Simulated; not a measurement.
# O8Ir4Co4, RPBE: a self-consistent calculation at fixed positions

Program: an electronic-structure code (development build), plane waves with its own PAW datasets. The cell is a known structure type with other elements put in, at an estimated volume. It was generated, and needn't be a real material.

## Input

Lengths are in Å, energies in eV and positions fractional. Keys for the starting density, mixing and convergence are left out.

```yaml
crystal:
  lattice:
    - [2.73063531, 0.0, 0.0]
    - [-2.73063431, 4.72960188, 0.0]
    - [0.0, 0.0, 11.69342454]
  atoms:
    - { symbol: O, position: [0.3333, 0.33335, 0.075], spin: 0.0 }
    - { symbol: O, position: [0.3333, 0.83335, 0.075], spin: 0.0 }
    - { symbol: O, position: [0.6666, 0.16665, 0.575], spin: 0.0 }
    - { symbol: O, position: [0.6666, 0.66665, 0.575], spin: 0.0 }
    - { symbol: O, position: [0.3333, 0.33335, 0.425], spin: 0.0 }
    - { symbol: O, position: [0.3333, 0.83335, 0.425], spin: 0.0 }
    - { symbol: O, position: [0.6667, 0.1667, 0.925], spin: 0.0 }
    - { symbol: O, position: [0.6667, 0.6667, 0.925], spin: 0.0 }
    - { symbol: Ir, position: [0.3333, 0.33335, 0.25], spin: 1.0 }
    - { symbol: Ir, position: [0.3333, 0.83335, 0.25], spin: 1.0 }
    - { symbol: Ir, position: [0.6666, 0.16665, 0.75], spin: 1.0 }
    - { symbol: Ir, position: [0.6666, 0.66665, 0.75], spin: 1.0 }
    - { symbol: Co, position: [0.0, 0.0, 0.0], spin: 3.0 }
    - { symbol: Co, position: [0.0, 0.5, 0.0], spin: 3.0 }
    - { symbol: Co, position: [0.0, 0.0, 0.5], spin: 3.0 }
    - { symbol: Co, position: [0.0, 0.5, 0.5], spin: 3.0 }
kpoints:
  mp_grid: { grid: [7, 4, 2], shift: [0.0, 0.5, 0.0] }
magnetization:
  spin_polarized: true
scf:
  occupations: { method: fermi_dirac }
hamiltonian:
  pseudopotentials: { kind: paw }
  xc: rpbe
basis:
  ecutwfc: 420
```

## Result

- Free energy: -72861.4977 eV per cell, -4553.8436 eV per atom (its zero depends on the PAW datasets)
- Energy extrapolated to zero smearing: -72861.3560 eV per cell
- Valence electrons: 184
- k-points at the start of the run: 28
- Spin: collinear, with every site's spin moment under 0.01 μB

Electrons near each atom are the smooth valence density's integral over a sphere (radii in Å: O 0.95, Ir 1.40, Co 1.39). The spheres may overlap, only waves up to 11 Å⁻¹ are summed, and the values aren't ionic charges.

| Atom | Electrons |
|---|---|
| O 1 | 5.89 |
| O 2 | 5.89 |
| O 3 | 5.89 |
| O 4 | 5.89 |
| O 5 | 5.89 |
| O 6 | 5.89 |
| O 7 | 5.89 |
| O 8 | 5.89 |
| Ir 9 | 16.10 |
| Ir 10 | 16.10 |
| Ir 11 | 16.10 |
| Ir 12 | 16.10 |
| Co 13 | 19.35 |
| Co 14 | 19.35 |
| Co 15 | 19.35 |
| Co 16 | 19.35 |

Long-wave Fourier components of the smooth valence density, as its integral over the cell times exp(-iG·r), in electrons:

| h k l | d, Å | Re | Im |
|---|---|---|---|
| 0 0 2 | 5.847 | 29.4 | 0.00 |
| 0 0 4 | 2.923 | 77.7 | 0.00 |
| 0 2 0 | 2.365 | 14.3 | 0.00 |
| 1 0 0 | 2.365 | 14.3 | -0.01 |
| 1 -2 0 | 2.365 | 14.3 | -0.01 |
| 0 2 1 | 2.318 | 36.1 | 0.00 |
| 0 2 -1 | 2.318 | -36.1 | 0.00 |
| 1 0 1 | 2.318 | -36.1 | -0.01 |
| 1 0 -1 | 2.318 | 36.1 | 0.01 |
| 1 -2 1 | 2.318 | 36.1 | 0.01 |
| 1 -2 -1 | 2.318 | -36.1 | -0.01 |
| 0 2 2 | 2.192 | 46.6 | 0.00 |
| 0 2 -2 | 2.192 | 46.6 | 0.00 |
| 1 0 2 | 2.192 | 46.6 | 0.01 |

This state isn't known to be the ground state.
